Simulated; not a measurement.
# AlAs, a composed functional: a self-consistent calculation at fixed positions

Program: an electronic-structure code (development build), plane waves with its own PAW datasets. The cell matches entry 1540257 of the Crystallography Open Database, at 1.013 times its volume per atom.

## Input

Lengths are in Å, energies in eV and positions fractional. Keys for the starting density, mixing and convergence are left out.

```yaml
crystal:
  lattice:
    - [0.0, 2.84287325, 2.84287325]
    - [2.84287325, 0.0, 2.84287325]
    - [2.84287325, 2.84287325, 0.0]
  atoms:
    - { symbol: Al, position: [0.0, 0.0, 0.0] }
    - { symbol: As, position: [0.25, 0.25, 0.25] }
kpoints:
  mp_grid: { grid: [3, 3, 3], shift: [0, 0, 0] }
magnetization:
  spin_polarized: false
scf:
  occupations: { method: fermi_dirac }
hamiltonian:
  pseudopotentials: { kind: paw }
  xc:
    exchange: hjs_pbesol
    correlation: pbesol
    exx: { coeff: 0.282, omega: 0.224 }
basis:
  ecutwfc: 420
```

## Result

The hybrid ran on the mesh above. Its free energy and density were then corrected to a 6×6×6 mesh, by adding the change that a PBEsol run showed between the two meshes.

- Free energy: -5358.5871 eV per cell, -2679.2936 eV per atom (its zero depends on the PAW datasets)
- Valence electrons: 18
- k-points at the start of the run: 4
- Spin: not polarised

Electrons near each atom are the smooth valence density's integral over a sphere (radii in Å: Al 1.40, As 1.40). The spheres may overlap, only waves up to 11 Å⁻¹ are summed, and the values aren't ionic charges.

| Atom | Electrons |
|---|---|
| Al 1 | 2.17 |
| As 2 | 14.32 |

Long-wave Fourier components of the smooth valence density, as its integral over the cell times exp(-iG·r), in electrons:

| h k l | d, Å | Re | Im |
|---|---|---|---|
| 0 0 1 | 3.283 | 0.66 | -10.7 |
| 0 1 0 | 3.283 | 0.66 | -10.7 |
| 1 0 0 | 3.283 | 0.66 | -10.7 |
| 1 1 1 | 3.283 | 0.66 | 10.7 |
| 0 1 1 | 2.843 | -9.37 | 0.00 |
| 1 0 1 | 2.843 | -9.37 | 0.00 |
| 1 1 0 | 2.843 | -9.37 | 0.00 |
| 0 1 -1 | 2.010 | 7.04 | 0.00 |
| 1 0 -1 | 2.010 | 7.04 | 0.00 |
| 1 1 2 | 2.010 | 7.04 | 0.00 |
| 1 2 1 | 2.010 | 7.04 | 0.00 |
| 1 -1 0 | 2.010 | 7.04 | 0.00 |
| 2 1 1 | 2.010 | 7.04 | 0.00 |
| 0 1 2 | 1.714 | -0.20 | 5.93 |

This state isn't known to be the ground state.
